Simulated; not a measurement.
# S6Zr2, PBEsol: a self-consistent calculation at fixed positions

Program: an electronic-structure code (development build), plane waves with its own PAW datasets. The cell is a known structure type with other elements put in, then strained and with its atoms displaced. It was generated, and needn't be a real material.

## Input

Lengths are in Å, energies in eV and positions fractional. Keys for the starting density, mixing and convergence are left out.

```yaml
crystal:
  lattice:
    - [5.164983, 0.018037, -0.012549]
    - [0.01257, 3.502318, 0.044165]
    - [-1.199339, 0.105647, 8.859015]
  atoms:
    - { symbol: S, position: [0.913331, 0.783812, 0.175573] }
    - { symbol: S, position: [0.141717, 0.28423, 0.820033] }
    - { symbol: S, position: [0.413696, 0.703431, 0.175434] }
    - { symbol: S, position: [0.584996, 0.220481, 0.820114] }
    - { symbol: Zr, position: [0.740839, 0.304974, 0.344596] }
    - { symbol: Zr, position: [0.275331, 0.766539, 0.657691] }
    - { symbol: S, position: [0.78154, 0.748839, 0.546235] }
    - { symbol: S, position: [0.26549, 0.261579, 0.439692] }
kpoints:
  mp_grid: { grid: [4, 5, 2], shift: [0.0, 0.0, 0.0] }
magnetization:
  spin_polarized: false
scf:
  occupations: { method: fermi_dirac }
  lower_state_search: "off"
hamiltonian:
  pseudopotentials: { kind: paw }
  xc: pbesol
basis:
  ecutwfc: 420
```

## Result

- Free energy: -13575.2359 eV per cell, -1696.9045 eV per atom (its zero depends on the PAW datasets)
- Energy extrapolated to zero smearing: -13575.1951 eV per cell
- Valence electrons: 60
- k-points at the start of the run: 22
- Spin: not polarised

Electrons near each atom are the smooth valence density's integral over a sphere (radii in Å: S 1.32, Zr 1.40). The spheres may overlap, only waves up to 11 Å⁻¹ are summed, and the values aren't ionic charges.

| Atom | Electrons |
|---|---|
| S 1 | 5.24 |
| S 2 | 5.40 |
| S 3 | 5.14 |
| S 4 | 5.21 |
| Zr 5 | 10.20 |
| Zr 6 | 10.22 |
| S 7 | 5.49 |
| S 8 | 5.40 |

Long-wave Fourier components of the smooth valence density, as its integral over the cell times exp(-iG·r), in electrons:

| h k l | d, Å | Re | Im |
|---|---|---|---|
| 0 0 1 | 8.854 | -12.7 | -0.28 |
| 1 0 0 | 5.116 | -2.57 | -1.15 |
| 1 0 -1 | 4.718 | -12.4 | 0.59 |
| 0 0 2 | 4.427 | -9.88 | 0.31 |
| 1 0 1 | 4.189 | 11.8 | -1.77 |
| 1 0 -2 | 3.600 | 9.56 | 1.61 |
| 0 1 0 | 3.501 | -2.27 | 0.35 |
| 0 1 1 | 3.284 | -1.13 | 2.52 |
| 0 1 -1 | 3.229 | 3.08 | -2.64 |
| 1 0 2 | 3.142 | -6.07 | 0.54 |
| 0 0 3 | 2.951 | -0.87 | -1.05 |
| 1 1 0 | 2.904 | 5.53 | -0.37 |
| 1 -1 0 | 2.876 | -4.79 | -1.90 |
| 1 -1 -1 | 2.817 | 3.31 | 3.46 |

This state isn't known to be the ground state.
